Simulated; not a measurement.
# Ca8F15, PBEsol: a self-consistent calculation at fixed positions

Program: an electronic-structure code (development build), plane waves with its own PAW datasets. The cell is a crystal's, with a point defect. It was generated, and needn't be a real material.

## Input

Lengths are in Å, energies in eV and positions fractional. Keys for the starting density, mixing and convergence are left out.

```yaml
crystal:
  lattice:
    - [0.0, 5.45956623, 5.45956623]
    - [5.45956623, 0.0, 5.45956623]
    - [5.45956623, 5.45956623, 0.0]
  atoms:
    - { symbol: Ca, position: [0.0, 0.0, 0.0], spin: 0.25 }
    - { symbol: Ca, position: [0.0, 0.0, 0.5], spin: 0.25 }
    - { symbol: Ca, position: [0.0, 0.5, 0.0], spin: 0.25 }
    - { symbol: Ca, position: [0.0, 0.5, 0.5] }
    - { symbol: Ca, position: [0.5, 0.0, 0.0], spin: 0.25 }
    - { symbol: Ca, position: [0.5, 0.0, 0.5] }
    - { symbol: Ca, position: [0.5, 0.5, 0.0] }
    - { symbol: Ca, position: [0.5, 0.5, 0.5] }
    - { symbol: F, position: [0.125, 0.125, 0.125] }
    - { symbol: F, position: [0.125, 0.125, 0.625] }
    - { symbol: F, position: [0.125, 0.625, 0.125] }
    - { symbol: F, position: [0.125, 0.625, 0.625] }
    - { symbol: F, position: [0.625, 0.125, 0.125] }
    - { symbol: F, position: [0.625, 0.125, 0.625] }
    - { symbol: F, position: [0.625, 0.625, 0.125] }
    - { symbol: F, position: [0.625, 0.625, 0.625] }
    - { symbol: F, position: [0.375, 0.375, 0.375] }
    - { symbol: F, position: [0.375, 0.375, 0.875] }
    - { symbol: F, position: [0.375, 0.875, 0.375] }
    - { symbol: F, position: [0.375, 0.875, 0.875] }
    - { symbol: F, position: [0.875, 0.375, 0.375] }
    - { symbol: F, position: [0.875, 0.375, 0.875] }
    - { symbol: F, position: [0.875, 0.875, 0.375] }
kpoints:
  mp_grid: { grid: [3, 3, 3], shift: [0.0, 0.0, 0.0] }
magnetization:
  spin_polarized: true
scf:
  occupations: { method: fermi_dirac, width: 0.0765 }
hamiltonian:
  pseudopotentials: { kind: paw }
  xc: pbesol
basis:
  ecutwfc: 420
```

## Result

- Free energy: -26402.7948 eV per cell, -1147.9476 eV per atom (its zero depends on the PAW datasets)
- Energy extrapolated to zero smearing: -26402.7944 eV per cell
- Valence electrons: 185
- k-points at the start of the run: 4
- Spin: collinear
- Total spin moment of the cell: about 1.0 μB

Electrons near each atom are the smooth valence density's integral over a sphere (radii in Å: Ca 1.40, F 0.96). The spheres may overlap, only waves up to 11 Å⁻¹ are summed, and the values aren't ionic charges. The spin moments are the program's own, from other spheres that don't overlap.

| Atom | Electrons | Spin moment, μB |
|---|---|---|
| Ca 1 | 8.51 | 0.03 |
| Ca 2 | 8.51 | 0.03 |
| Ca 3 | 8.51 | 0.03 |
| Ca 4 | 8.52 | 0.00 |
| Ca 5 | 8.51 | 0.03 |
| Ca 6 | 8.52 | 0.00 |
| Ca 7 | 8.52 | 0.00 |
| Ca 8 | 8.52 | 0.00 |
| F 9 | 6.72 | 0.01 |
| F 10 | 6.72 | 0.01 |
| F 11 | 6.72 | 0.01 |
| F 12 | 6.72 | 0.01 |
| F 13 | 6.72 | 0.01 |
| F 14 | 6.72 | 0.01 |
| F 15 | 6.72 | 0.01 |
| F 16 | 6.72 | 0.00 |
| F 17 | 6.72 | 0.00 |
| F 18 | 6.72 | 0.00 |
| F 19 | 6.72 | 0.00 |
| F 20 | 6.72 | 0.00 |
| F 21 | 6.72 | 0.00 |
| F 22 | 6.72 | 0.00 |
| F 23 | 6.72 | 0.00 |

Long-wave Fourier components of the smooth valence density, as its integral over the cell times exp(-iG·r), in electrons:

| h k l | d, Å | Re | Im |
|---|---|---|---|
| 0 0 1 | 6.304 | -4.68 | -4.67 |
| 0 1 0 | 6.304 | -4.68 | -4.67 |
| 1 0 0 | 6.304 | -4.68 | -4.67 |
| 1 1 1 | 6.304 | 4.68 | -4.67 |
| 0 1 1 | 5.460 | 0.00 | -6.51 |
| 1 0 1 | 5.460 | 0.00 | -6.51 |
| 1 1 0 | 5.460 | 0.00 | -6.51 |
| 0 1 -1 | 3.861 | -6.01 | 0.00 |
| 1 0 -1 | 3.861 | -6.01 | 0.00 |
| 1 1 2 | 3.861 | 6.01 | 0.00 |
| 1 2 1 | 3.861 | 6.01 | 0.00 |
| 1 -1 0 | 3.861 | -6.01 | 0.00 |
| 2 1 1 | 3.861 | 6.01 | 0.00 |
| 0 1 2 | 3.292 | 4.01 | -4.03 |

This state isn't known to be the ground state.
